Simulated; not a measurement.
# Ca4Au4Pb2, PBE: a self-consistent calculation at fixed positions

Program: an electronic-structure code (development build), plane waves with its own PAW datasets. The cell is a slab in vacuum. It was generated, and needn't be a real material.

## Input

Lengths are in Å, energies in eV and positions fractional. Keys for the starting density, mixing and convergence are left out.

```yaml
crystal:
  lattice:
    - [7.959875, 0.0, 0.0]
    - [-0.100344, 7.72335, 0.0]
    - [0.0, 0.0, 15.675162]
  atoms:
    - { symbol: Ca, position: [0.169914, 0.678453, 0.175476] }
    - { symbol: Ca, position: [0.319721, 0.184765, 0.171862] }
    - { symbol: Ca, position: [0.821025, 0.349567, 0.173934] }
    - { symbol: Ca, position: [0.671691, 0.833695, 0.177123] }
    - { symbol: Au, position: [0.614241, 0.121762, 0.060416] }
    - { symbol: Au, position: [0.885145, 0.620957, 0.054968] }
    - { symbol: Au, position: [0.373443, 0.879924, 0.062058] }
    - { symbol: Au, position: [0.133999, 0.371255, 0.057383] }
    - { symbol: Pb, position: [0.010613, 0.007116, 0.060151] }
    - { symbol: Pb, position: [0.502951, 0.495662, 0.057629] }
kpoints:
  mp_grid: { grid: [3, 3, 1], shift: [0.0, 0.0, 0.0] }
magnetization:
  spin_polarized: false
scf:
  occupations: { method: gaussian, width: 0.0363 }
  lower_state_search: "off"
hamiltonian:
  pseudopotentials: { kind: paw }
  xc: pbe
basis:
  ecutwfc: 420
```

## Result

- Free energy: -83678.0848 eV per cell, -8367.8085 eV per atom (its zero depends on the PAW datasets)
- Energy extrapolated to zero smearing: -83678.0846 eV per cell
- Valence electrons: 144
- k-points at the start of the run: 5
- Spin: not polarised

Electrons near each atom are the smooth valence density's integral over a sphere (radii in Å: Ca 1.40, Au 1.40, Pb 1.40). The spheres may overlap, only waves up to 11 Å⁻¹ are summed, and the values aren't ionic charges.

| Atom | Electrons |
|---|---|
| Ca 1 | 8.42 |
| Ca 2 | 8.47 |
| Ca 3 | 8.41 |
| Ca 4 | 8.39 |
| Au 5 | 17.84 |
| Au 6 | 17.81 |
| Au 7 | 17.85 |
| Au 8 | 17.83 |
| Pb 9 | 11.97 |
| Pb 10 | 11.97 |

Long-wave Fourier components of the smooth valence density, as its integral over the cell times exp(-iG·r), in electrons:

| h k l | d, Å | Re | Im |
|---|---|---|---|
| 0 0 1 | 15.675 | 113 | -71.0 |
| 1 0 0 | 7.959 | -0.50 | -3.10 |
| 0 0 2 | 7.838 | 50.2 | -93.4 |
| 0 1 0 | 7.723 | -0.46 | -1.32 |
| 1 0 1 | 7.097 | -1.64 | -2.24 |
| 1 0 -1 | 7.097 | 0.95 | -3.53 |
| 0 1 1 | 6.928 | -0.48 | -1.83 |
| 0 1 -1 | 6.928 | -0.07 | -1.42 |
| 1 0 2 | 5.585 | -2.37 | -0.82 |
| 1 0 -2 | 5.585 | 2.76 | -3.18 |
| 1 -1 0 | 5.579 | -16.4 | -3.27 |
| 1 1 0 | 5.507 | -19.3 | -0.07 |
| 0 1 2 | 5.501 | -1.50 | -2.67 |
| 0 1 -2 | 5.501 | 0.94 | -0.75 |

This state isn't known to be the ground state.
